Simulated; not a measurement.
# Ca4Er4F4, PBE +U: a self-consistent calculation at fixed positions

Program: an electronic-structure code (development build), plane waves with its own PAW datasets. The cell is a known structure type with other elements put in, at an estimated volume. It was generated, and needn't be a real material.

## Input

Lengths are in Å, energies in eV and positions fractional. Keys for the starting density, mixing and convergence are left out.

```yaml
crystal:
  lattice:
    - [7.74711795, 0.0, 0.0]
    - [0.0, 3.87355898, 0.0]
    - [0.0, 0.0, 6.7822105]
  atoms:
    - { symbol: Ca, position: [0.125, 0.25, 0.1962] }
    - { symbol: Ca, position: [0.625, 0.25, 0.1962] }
    - { symbol: Ca, position: [0.375, 0.75, 0.8038] }
    - { symbol: Ca, position: [0.875, 0.75, 0.8038] }
    - { symbol: Er, position: [0.125, 0.25, 0.6432] }
    - { symbol: Er, position: [0.625, 0.25, 0.6432] }
    - { symbol: Er, position: [0.375, 0.75, 0.3568] }
    - { symbol: Er, position: [0.875, 0.75, 0.3568] }
    - { symbol: F, position: [0.375, 0.25, 0.0] }
    - { symbol: F, position: [0.875, 0.25, 0.0] }
    - { symbol: F, position: [0.125, 0.75, 0.0] }
    - { symbol: F, position: [0.625, 0.75, 0.0] }
kpoints:
  mp_grid: { grid: [3, 5, 3], shift: [0.0, 0.0, 0.5] }
magnetization:
  spin_polarized: true
scf:
  occupations: { method: fermi_dirac, width: 0.0202 }
hamiltonian:
  pseudopotentials: { kind: paw }
  xc: pbe
  hubbard:
    projectors: all-electron-ortho-atomic
    sites: [{ species: Er, l: f, u_eff: 3.72 }]
basis:
  ecutwfc: 420
```

## Result

- Free energy: -58847.0114 eV per cell, -4903.9176 eV per atom (its zero depends on the PAW datasets)
- Energy extrapolated to zero smearing: -58847.0052 eV per cell
- Valence electrons: 156
- k-points at the start of the run: 12
- Spin: collinear
- Total spin moment of the cell: about 10.8 μB

Electrons near each atom are the smooth valence density's integral over a sphere (radii in Å: Ca 1.40, Er 1.40, F 0.96). The spheres may overlap, only waves up to 11 Å⁻¹ are summed, and the values aren't ionic charges. The spin moments are the program's own, from other spheres that don't overlap.

| Atom | Electrons | Spin moment, μB |
|---|---|---|
| Ca 1 | 8.81 | 0.06 |
| Ca 2 | 8.81 | 0.06 |
| Ca 3 | 8.81 | 0.06 |
| Ca 4 | 8.81 | 0.06 |
| Er 5 | 20.33 | 2.25 |
| Er 6 | 20.33 | 2.25 |
| Er 7 | 20.33 | 2.25 |
| Er 8 | 20.33 | 2.25 |
| F 9 | 6.73 | 0.01 |
| F 10 | 6.73 | 0.01 |
| F 11 | 6.73 | 0.01 |
| F 12 | 6.73 | 0.01 |

Long-wave Fourier components of the smooth valence density, as its integral over the cell times exp(-iG·r), in electrons:

| h k l | d, Å | Re | Im |
|---|---|---|---|
| 0 0 1 | 6.782 | -12.1 | 0.00 |
| 0 0 2 | 3.391 | -10.3 | 0.00 |
| 0 1 1 | 3.364 | 25.6 | 0.00 |
| 0 1 -1 | 3.364 | -25.6 | 0.00 |
| 2 0 1 | 3.364 | 25.6 | 0.00 |
| 2 0 -1 | 3.364 | -25.6 | 0.00 |
| 2 1 0 | 2.739 | -54.6 | 0.00 |
| 2 -1 0 | 2.739 | 54.6 | 0.00 |
| 0 1 2 | 2.551 | -63.0 | 0.00 |
| 0 1 -2 | 2.551 | 63.0 | 0.00 |
| 2 0 2 | 2.551 | -63.0 | 0.00 |
| 2 0 -2 | 2.551 | 63.0 | 0.00 |
| 2 1 1 | 2.540 | 45.3 | 0.00 |
| 2 1 -1 | 2.540 | 45.3 | 0.00 |

This state isn't known to be the ground state. An open f shell has many self-consistent states, and a run often ends in a higher one.
